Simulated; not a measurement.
# B4O2, PBE: a self-consistent calculation at fixed positions

Program: an electronic-structure code (development build), plane waves with its own PAW datasets. The cell matches entry 1510794 of the Crystallography Open Database, at 0.986 times its volume per atom.

## Input

Lengths are in Å, energies in eV and positions fractional. Keys for the starting density, mixing and convergence are left out.

```yaml
crystal:
  lattice:
    - [2.865092, 0.0, 0.0]
    - [-1.432546, 2.481246, 0.0]
    - [0.0, 0.0, 7.017934]
  atoms:
    - { symbol: B, position: [0.0, 0.0, 0.38] }
    - { symbol: B, position: [0.0, 0.0, 0.62] }
    - { symbol: B, position: [0.6667, 0.3333, 0.023] }
    - { symbol: B, position: [0.3333, 0.6667, 0.977] }
    - { symbol: O, position: [0.6667, 0.3333, 0.306] }
    - { symbol: O, position: [0.3333, 0.6667, 0.694] }
kpoints:
  mp_grid: { grid: [7, 7, 3], shift: [0.0, 0.0, 0.0] }
magnetization:
  spin_polarized: false
scf:
  occupations: { method: gaussian, width: 0.0236 }
  lower_state_search: "off"
hamiltonian:
  pseudopotentials: { kind: paw }
  xc: pbe
basis:
  ecutwfc: 420
```

## Result

- Free energy: -1754.4668 eV per cell, -292.4111 eV per atom (its zero depends on the PAW datasets)
- Energy extrapolated to zero smearing: -1754.4660 eV per cell
- Valence electrons: 24
- k-points at the start of the run: 44
- Spin: not polarised

Electrons near each atom are the smooth valence density's integral over a sphere (radii in Å: B 1.15, O 0.95). The spheres may overlap, only waves up to 11 Å⁻¹ are summed, and the values aren't ionic charges.

| Atom | Electrons |
|---|---|
| B 1 | 3.03 |
| B 2 | 3.03 |
| B 3 | 3.23 |
| B 4 | 3.23 |
| O 5 | 5.66 |
| O 6 | 5.66 |

Long-wave Fourier components of the smooth valence density, as its integral over the cell times exp(-iG·r), in electrons:

| h k l | d, Å | Re | Im |
|---|---|---|---|
| 0 0 1 | 7.018 | -2.30 | 0.00 |
| 0 0 2 | 3.509 | -3.16 | 0.00 |
| 0 1 0 | 2.481 | -2.92 | 0.00 |
| 1 0 0 | 2.481 | -2.92 | 0.00 |
| 1 -1 0 | 2.481 | -2.92 | 0.00 |
| 1 0 1 | 2.339 | 5.19 | 0.00 |
| 1 0 -1 | 2.339 | -6.77 | 0.00 |
| 0 1 1 | 2.339 | -6.77 | 0.00 |
| 0 1 -1 | 2.339 | 5.19 | 0.00 |
| 1 -1 1 | 2.339 | -6.77 | 0.00 |
| 1 -1 -1 | 2.339 | 5.19 | 0.00 |
| 0 0 3 | 2.339 | 8.55 | 0.00 |
| 0 1 2 | 2.026 | 5.45 | 0.00 |
| 0 1 -2 | 2.026 | -1.17 | 0.00 |

This state isn't known to be the ground state.
